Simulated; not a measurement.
# Ba2Sb2Lu2, PBE: a self-consistent calculation at fixed positions

Program: an electronic-structure code (development build), plane waves with its own PAW datasets. The cell is a known structure type with other elements put in, at an estimated volume. It was generated, and needn't be a real material.

## Input

Lengths are in Å, energies in eV and positions fractional. Keys for the starting density, mixing and convergence are left out.

```yaml
crystal:
  lattice:
    - [5.217419, 0.0, 0.0]
    - [-2.60871, 4.518422, 0.0]
    - [0.0, 0.0, 9.601449]
  atoms:
    - { symbol: Ba, position: [0.0, 0.0, 0.0] }
    - { symbol: Ba, position: [0.0, 0.0, 0.5] }
    - { symbol: Sb, position: [0.6667, 0.3333, 0.25] }
    - { symbol: Sb, position: [0.3334, 0.6667, 0.75] }
    - { symbol: Lu, position: [0.3333, 0.6667, 0.25] }
    - { symbol: Lu, position: [0.6666, 0.3333, 0.75] }
kpoints:
  mp_grid: { grid: [4, 4, 2], shift: [0.0, 0.0, 0.5] }
magnetization:
  spin_polarized: false
scf:
  occupations: { method: cold, width: 0.0262 }
  lower_state_search: "off"
hamiltonian:
  pseudopotentials: { kind: paw }
  xc: pbe
basis:
  ecutwfc: 420
```

## Result

- Free energy: -54335.6452 eV per cell, -9055.9409 eV per atom (its zero depends on the PAW datasets)
- Energy extrapolated to zero smearing: -54335.6448 eV per cell
- Valence electrons: 100
- k-points at the start of the run: 7
- Spin: not polarised

Electrons near each atom are the smooth valence density's integral over a sphere (radii in Å: Ba 1.40, Sb 1.40, Lu 1.40). The spheres may overlap, only waves up to 11 Å⁻¹ are summed, and the values aren't ionic charges.

| Atom | Electrons |
|---|---|
| Ba 1 | 7.38 |
| Ba 2 | 7.38 |
| Sb 3 | 13.20 |
| Sb 4 | 13.20 |
| Lu 5 | 22.82 |
| Lu 6 | 22.82 |

Long-wave Fourier components of the smooth valence density, as its integral over the cell times exp(-iG·r), in electrons:

| h k l | d, Å | Re | Im |
|---|---|---|---|
| 0 0 2 | 4.801 | -53.5 | 0.00 |
| 0 1 0 | 4.518 | -20.5 | 0.00 |
| 1 0 0 | 4.518 | -20.5 | 0.00 |
| 1 -1 0 | 4.518 | -20.5 | 0.00 |
| 0 1 1 | 4.088 | 15.2 | 0.00 |
| 0 1 -1 | 4.088 | -15.2 | 0.00 |
| 1 0 1 | 4.088 | -15.2 | -0.02 |
| 1 0 -1 | 4.088 | 15.2 | 0.02 |
| 1 -1 1 | 4.088 | 15.2 | 0.02 |
| 1 -1 -1 | 4.088 | -15.2 | -0.02 |
| 0 1 2 | 3.290 | 35.4 | 0.00 |
| 0 1 -2 | 3.290 | 35.4 | 0.00 |
| 1 0 2 | 3.290 | 35.4 | 0.00 |
| 1 0 -2 | 3.290 | 35.4 | 0.00 |

This state isn't known to be the ground state.
